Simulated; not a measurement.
# BaTiB2In6, r2SCAN: a self-consistent calculation at fixed positions

Program: an electronic-structure code (development build), plane waves with its own PAW datasets. The cell is a known structure type with other elements put in, at an estimated volume. It was generated, and needn't be a real material.

## Input

Lengths are in Å, energies in eV and positions fractional. Keys for the starting density, mixing and convergence are left out.

```yaml
crystal:
  lattice:
    - [3.126676, 5.415561, 0.0]
    - [-3.126676, 5.415561, 0.0]
    - [-3.126676, 1.805183, 6.802608]
  atoms:
    - { symbol: Ba, position: [0.0, 0.0, 0.0] }
    - { symbol: Ti, position: [0.5, 0.0, 0.5] }
    - { symbol: B, position: [0.7658, 0.4684, 0.2974] }
    - { symbol: B, position: [0.2342, 0.5316, 0.7026] }
    - { symbol: In, position: [0.0767, 0.2869, 0.2905] }
    - { symbol: In, position: [0.6364, 0.7862, 0.2905] }
    - { symbol: In, position: [0.5774, 0.3459, 0.2905] }
    - { symbol: In, position: [0.9233, 0.7131, 0.7095] }
    - { symbol: In, position: [0.3636, 0.2138, 0.7095] }
    - { symbol: In, position: [0.4226, 0.6541, 0.7095] }
kpoints:
  mp_grid: { grid: [4, 4, 3], shift: [0.0, 0.5, 0.0] }
magnetization:
  spin_polarized: false
scf:
  occupations: { method: fermi_dirac, width: 0.0122 }
  lower_state_search: "off"
hamiltonian:
  pseudopotentials: { kind: paw }
  xc: r2scan
basis:
  ecutwfc: 500
```

## Result

- Free energy: -42429.6202 eV per cell, -4242.9620 eV per atom (its zero depends on the PAW datasets)
- Energy extrapolated to zero smearing: -42429.6198 eV per cell
- Valence electrons: 106
- k-points at the start of the run: 24
- Spin: not polarised

Electrons near each atom are the smooth valence density's integral over a sphere (radii in Å: Ba 1.40, Ti 1.40, B 1.15, In 1.40). The spheres may overlap, only waves up to 11 Å⁻¹ are summed, and the values aren't ionic charges.

| Atom | Electrons |
|---|---|
| Ba 1 | 7.35 |
| Ti 2 | 11.89 |
| B 3 | 4.62 |
| B 4 | 4.62 |
| In 5 | 12.19 |
| In 6 | 12.18 |
| In 7 | 12.19 |
| In 8 | 12.19 |
| In 9 | 12.18 |
| In 10 | 12.19 |

Long-wave Fourier components of the smooth valence density, as its integral over the cell times exp(-iG·r), in electrons:

| h k l | d, Å | Re | Im |
|---|---|---|---|
| 0 0 1 | 6.803 | -22.0 | 0.00 |
| 0 1 1 | 5.234 | -17.0 | 0.00 |
| 1 0 0 | 5.234 | -17.0 | 0.00 |
| 1 1 0 | 5.234 | -17.0 | 0.00 |
| 1 0 -1 | 4.784 | -0.40 | 0.00 |
| 1 1 1 | 4.784 | -0.41 | 0.00 |
| 0 1 0 | 4.784 | -0.42 | 0.00 |
| 0 1 2 | 3.713 | 32.8 | 0.00 |
| 1 0 1 | 3.713 | 32.8 | 0.00 |
| 1 1 -1 | 3.713 | 32.8 | 0.00 |
| 0 0 2 | 3.401 | -34.5 | 0.00 |
| 1 0 -2 | 3.260 | 12.9 | 0.00 |
| 1 1 2 | 3.260 | 12.9 | 0.00 |
| 0 1 -1 | 3.260 | 12.9 | 0.00 |

This state isn't known to be the ground state.
